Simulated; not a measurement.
# S4N4O, a composed functional: a self-consistent calculation at fixed positions

Program: an electronic-structure code (development build), plane waves with its own PAW datasets. The cell is a crystal's, with a point defect. It was generated, and needn't be a real material.

## Input

Lengths are in Å, energies in eV and positions fractional. Keys for the starting density, mixing and convergence are left out.

```yaml
crystal:
  lattice:
    - [4.217995, 0.137973, -0.023795]
    - [0.148355, 4.599285, -0.077674]
    - [1.565463, -0.073705, 7.375098]
  atoms:
    - { symbol: S, position: [0.152224, 0.421056, 0.174799] }
    - { symbol: S, position: [0.335002, 0.871122, 0.339701] }
    - { symbol: S, position: [0.843544, 0.58675, 0.843965] }
    - { symbol: S, position: [0.614934, 0.103787, 0.659919] }
    - { symbol: "N", position: [0.228086, 0.055032, 0.142638] }
    - { symbol: "N", position: [0.263923, 0.526643, 0.355486] }
    - { symbol: "N", position: [0.789501, 0.94362, 0.84277] }
    - { symbol: "N", position: [0.734597, 0.467521, 0.658153] }
    - { symbol: O, position: [0.692602, 0.149771, 0.083329] }
kpoints:
  mp_grid: { grid: [5, 4, 3], shift: [0.5, 0.5, 0.5] }
magnetization:
  spin_polarized: false
scf:
  occupations: { method: gaussian, width: 0.1417 }
  lower_state_search: "off"
hamiltonian:
  pseudopotentials: { kind: paw }
  xc:
    exchange: { pbe: { weight: 1.0, kappa: 1.103, mu: 0.1146 } }
    correlation: lda
basis:
  ecutwfc: 420
```

## Result

- Free energy: -5679.6642 eV per cell, -631.0738 eV per atom (its zero depends on the PAW datasets)
- Energy extrapolated to zero smearing: -5679.6463 eV per cell
- Valence electrons: 50
- k-points at the start of the run: 30
- Spin: not polarised

Electrons near each atom are the smooth valence density's integral over a sphere (radii in Å: S 1.32, N 1.02, O 0.95). The spheres may overlap, only waves up to 11 Å⁻¹ are summed, and the values aren't ionic charges.

| Atom | Electrons |
|---|---|
| S 1 | 6.16 |
| S 2 | 5.84 |
| S 3 | 6.12 |
| S 4 | 5.52 |
| N 5 | 4.81 |
| N 6 | 5.17 |
| N 7 | 4.91 |
| N 8 | 4.96 |
| O 9 | 5.32 |

Long-wave Fourier components of the smooth valence density, as its integral over the cell times exp(-iG·r), in electrons:

| h k l | d, Å | Re | Im |
|---|---|---|---|
| 0 0 1 | 7.381 | 4.66 | -2.62 |
| 0 1 0 | 4.590 | 1.75 | -3.73 |
| 1 0 0 | 4.123 | -1.45 | 4.09 |
| 1 0 1 | 3.959 | -15.4 | 5.03 |
| 0 1 -1 | 3.958 | 7.50 | -2.67 |
| 0 1 1 | 3.841 | 3.47 | -4.33 |
| 0 0 2 | 3.690 | -8.06 | -3.88 |
| 1 0 -1 | 3.323 | 20.0 | 3.81 |
| 1 1 0 | 3.181 | -1.29 | 3.95 |
| 1 0 2 | 3.079 | 2.73 | 3.93 |
| 1 1 1 | 3.074 | -2.38 | 0.91 |
| 1 -1 0 | 2.965 | -6.45 | 0.54 |
| 1 -1 1 | 2.927 | 5.86 | 2.88 |
| 0 1 -2 | 2.924 | 13.1 | 1.19 |

This state isn't known to be the ground state.
